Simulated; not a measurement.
# H2Au2Ga2, r2SCAN: a self-consistent calculation at fixed positions

Program: an electronic-structure code (development build), plane waves with its own PAW datasets. The cell is a known structure type with other elements put in, then strained and with its atoms displaced. It was generated, and needn't be a real material.

## Input

Lengths are in Å, energies in eV and positions fractional. Keys for the starting density, mixing and convergence are left out.

```yaml
crystal:
  lattice:
    - [3.91265, 0.004047, -0.002208]
    - [-1.95282, 3.398865, -0.003695]
    - [-0.003566, -0.00895, 6.344819]
  atoms:
    - { symbol: H, position: [0.983702, 0.942794, 0.489462] }
    - { symbol: Au, position: [0.662171, 0.343378, 0.176165] }
    - { symbol: Au, position: [0.657265, 0.337393, 0.775308] }
    - { symbol: H, position: [0.968457, 0.918449, 0.980762] }
    - { symbol: Ga, position: [0.332341, 0.667199, 0.322967] }
    - { symbol: Ga, position: [0.340947, 0.693937, 0.706309] }
kpoints:
  mp_grid: { grid: [5, 5, 3], shift: [0.0, 0.5, 0.0] }
magnetization:
  spin_polarized: false
scf:
  occupations: { method: fermi_dirac }
  lower_state_search: "off"
hamiltonian:
  pseudopotentials: { kind: paw }
  xc: r2scan
basis:
  ecutwfc: 500
```

## Result

- Free energy: -33934.9807 eV per cell, -5655.8301 eV per atom (its zero depends on the PAW datasets)
- Energy extrapolated to zero smearing: -33934.9445 eV per cell
- Valence electrons: 66
- k-points at the start of the run: 38
- Spin: not polarised

Electrons near each atom are the smooth valence density's integral over a sphere (radii in Å: H 0.66, Au 1.40, Ga 1.40). The spheres may overlap, only waves up to 11 Å⁻¹ are summed, and the values aren't ionic charges.

| Atom | Electrons |
|---|---|
| H 1 | 0.52 |
| Au 2 | 18.07 |
| Au 3 | 18.25 |
| H 4 | 0.51 |
| Ga 5 | 12.24 |
| Ga 6 | 12.64 |

Long-wave Fourier components of the smooth valence density, as its integral over the cell times exp(-iG·r), in electrons:

| h k l | d, Å | Re | Im |
|---|---|---|---|
| 0 0 1 | 6.345 | 1.78 | 2.37 |
| 0 1 0 | 3.401 | -20.7 | -3.85 |
| 1 0 0 | 3.395 | -22.4 | 5.56 |
| 1 -1 0 | 3.389 | -20.2 | -7.86 |
| 0 0 2 | 3.172 | -31.3 | -3.21 |
| 0 1 -1 | 3.001 | -1.04 | -12.5 |
| 1 0 -1 | 2.996 | -0.02 | 13.2 |
| 0 1 1 | 2.994 | -1.06 | -10.8 |
| 1 0 1 | 2.990 | -0.90 | 10.1 |
| 1 -1 1 | 2.990 | 1.50 | -13.5 |
| 1 -1 -1 | 2.988 | -0.45 | -10.2 |
| 0 1 -2 | 2.323 | 18.0 | 0.78 |
| 1 0 -2 | 2.321 | 8.70 | -3.26 |
| 0 1 2 | 2.317 | 7.68 | 2.72 |

This state isn't known to be the ground state.
